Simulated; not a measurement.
# H9Li3Eu3, PBE: a self-consistent calculation at fixed positions

Program: an electronic-structure code (development build), plane waves with its own PAW datasets. The cell is a slab in vacuum. It was generated, and needn't be a real material.

## Input

Lengths are in Å, energies in eV and positions fractional. Keys for the starting density, mixing and convergence are left out.

```yaml
crystal:
  lattice:
    - [3.700262, 0.0, 0.0]
    - [-0.035747, 3.686365, 0.0]
    - [0.0, 0.0, 18.890874]
  atoms:
    - { symbol: H, position: [0.00704, 0.005261, 0.047706] }
    - { symbol: H, position: [0.998982, 0.998239, 0.253392] }
    - { symbol: H, position: [0.015736, 0.020331, 0.431971] }
    - { symbol: H, position: [0.975632, 0.471366, 0.144214] }
    - { symbol: H, position: [0.005123, 0.461437, 0.343538] }
    - { symbol: H, position: [0.021705, 0.464987, 0.527556] }
    - { symbol: H, position: [0.521831, 0.033104, 0.14845] }
    - { symbol: H, position: [0.536494, 0.009182, 0.334973] }
    - { symbol: H, position: [0.500958, 0.022321, 0.531574] }
    - { symbol: Li, position: [0.005011, 0.021374, 0.147355] }
    - { symbol: Li, position: [0.001087, 0.999171, 0.341313] }
    - { symbol: Li, position: [0.021298, 0.035372, 0.541523] }
    - { symbol: Eu, position: [0.516905, 0.503746, 0.052636] }
    - { symbol: Eu, position: [0.493025, 0.473321, 0.24752] }
    - { symbol: Eu, position: [0.511156, 0.534667, 0.434222] }
kpoints:
  mp_grid: { grid: [5, 5, 1], shift: [0.0, 0.0, 0.0] }
magnetization:
  spin_polarized: false
scf:
  occupations: { method: fermi_dirac }
  lower_state_search: "off"
hamiltonian:
  pseudopotentials: { kind: paw }
  xc: pbe
basis:
  ecutwfc: 420
```

## Result

- Free energy: -27041.8961 eV per cell, -1802.7931 eV per atom (its zero depends on the PAW datasets)
- Energy extrapolated to zero smearing: -27040.7516 eV per cell
- Valence electrons: 69
- k-points at the start of the run: 13
- Spin: not polarised

Electrons near each atom are the smooth valence density's integral over a sphere (radii in Å: H 0.66, Li 1.40, Eu 1.40). The spheres may overlap, only waves up to 11 Å⁻¹ are summed, and the values aren't ionic charges.

| Atom | Electrons |
|---|---|
| H 1 | 0.62 |
| H 2 | 0.65 |
| H 3 | 0.65 |
| H 4 | 0.65 |
| H 5 | 0.66 |
| H 6 | 0.65 |
| H 7 | 0.65 |
| H 8 | 0.66 |
| H 9 | 0.63 |
| Li 10 | 3.26 |
| Li 11 | 3.51 |
| Li 12 | 2.96 |
| Eu 13 | 14.76 |
| Eu 14 | 14.78 |
| Eu 15 | 14.70 |

Long-wave Fourier components of the smooth valence density, as its integral over the cell times exp(-iG·r), in electrons:

| h k l | d, Å | Re | Im |
|---|---|---|---|
| 0 0 1 | 18.891 | -3.75 | -37.5 |
| 0 0 2 | 9.445 | 8.83 | -0.77 |
| 0 0 3 | 6.297 | -0.41 | -11.5 |
| 0 0 4 | 4.723 | 12.5 | -3.33 |
| 0 0 5 | 3.778 | 2.55 | -24.6 |
| 1 0 0 | 3.700 | -25.0 | 1.32 |
| 0 1 0 | 3.686 | -24.7 | -0.95 |
| 1 0 1 | 3.631 | -1.72 | 15.8 |
| 1 0 -1 | 3.631 | -2.79 | -14.1 |
| 0 1 1 | 3.618 | -3.85 | 13.2 |
| 0 1 -1 | 3.618 | -1.06 | -16.1 |
| 1 0 2 | 3.445 | -3.98 | -0.32 |
| 1 0 -2 | 3.445 | -4.11 | 3.00 |
| 0 1 2 | 3.434 | -6.61 | 1.52 |

This state isn't known to be the ground state.
